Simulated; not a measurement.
# Ba4Sb4Zn2, PBE: a self-consistent calculation at fixed positions

Program: an electronic-structure code (development build), plane waves with its own PAW datasets. The cell matches entry 4315626 of the Crystallography Open Database, at 1.049 times its volume per atom.

## Input

Lengths are in Å, energies in eV and positions fractional. Keys for the starting density, mixing and convergence are left out.

```yaml
crystal:
  lattice:
    - [0.0, 0.0, 7.070794]
    - [7.179298, -3.65335, 3.535397]
    - [7.179298, 3.65335, -3.535397]
  atoms:
    - { symbol: Ba, position: [0.29777, 0.06494, 0.66048] }
    - { symbol: Ba, position: [0.70223, 0.93506, 0.33952] }
    - { symbol: Ba, position: [0.20223, 0.66048, 0.06494] }
    - { symbol: Ba, position: [0.79777, 0.33952, 0.93506] }
    - { symbol: Sb, position: [0.29336, 0.81765, 0.40437] }
    - { symbol: Sb, position: [0.70664, 0.18235, 0.59563] }
    - { symbol: Sb, position: [0.20664, 0.40437, 0.81765] }
    - { symbol: Sb, position: [0.79336, 0.59563, 0.18235] }
    - { symbol: Zn, position: [0.25, 0.5, 0.5] }
    - { symbol: Zn, position: [0.75, 0.5, 0.5] }
kpoints:
  mp_grid: { grid: [4, 3, 3], shift: [0.0, 0.5, 0.5] }
magnetization:
  spin_polarized: false
scf:
  occupations: { method: fermi_dirac }
  lower_state_search: "off"
hamiltonian:
  pseudopotentials: { kind: paw }
  xc: pbe
basis:
  ecutwfc: 420
```

## Result

- Free energy: -56383.1273 eV per cell, -5638.3127 eV per atom (its zero depends on the PAW datasets)
- Energy extrapolated to zero smearing: -56383.1160 eV per cell
- Valence electrons: 124
- k-points at the start of the run: 14
- Spin: not polarised

Electrons near each atom are the smooth valence density's integral over a sphere (radii in Å: Ba 1.40, Sb 1.40, Zn 1.40). The spheres may overlap, only waves up to 11 Å⁻¹ are summed, and the values aren't ionic charges.

| Atom | Electrons |
|---|---|
| Ba 1 | 7.34 |
| Ba 2 | 7.34 |
| Ba 3 | 7.34 |
| Ba 4 | 7.34 |
| Sb 5 | 13.15 |
| Sb 6 | 13.15 |
| Sb 7 | 13.15 |
| Sb 8 | 13.15 |
| Zn 9 | 11.16 |
| Zn 10 | 11.16 |

Long-wave Fourier components of the smooth valence density, as its integral over the cell times exp(-iG·r), in electrons:

| h k l | d, Å | Re | Im |
|---|---|---|---|
| 0 1 1 | 7.179 | 26.9 | 0.00 |
| 0 0 1 | 6.512 | -27.1 | 0.00 |
| 0 1 0 | 6.512 | -27.1 | 0.00 |
| 1 0 -2 | 4.147 | -22.2 | 0.00 |
| 1 1 1 | 4.147 | -22.2 | 0.00 |
| 1 2 0 | 4.147 | 22.2 | 0.00 |
| 1 -1 -1 | 4.147 | 22.2 | 0.00 |
| 0 1 2 | 4.004 | -18.3 | 0.00 |
| 0 2 1 | 4.004 | -18.3 | 0.00 |
| 0 1 -1 | 3.653 | -32.2 | 0.00 |
| 0 2 2 | 3.590 | -37.2 | 0.00 |
| 2 1 -1 | 3.535 | 40.1 | 0.00 |
| 0 0 2 | 3.256 | 13.8 | 0.00 |
| 0 2 0 | 3.256 | 13.8 | 0.00 |

This state isn't known to be the ground state.
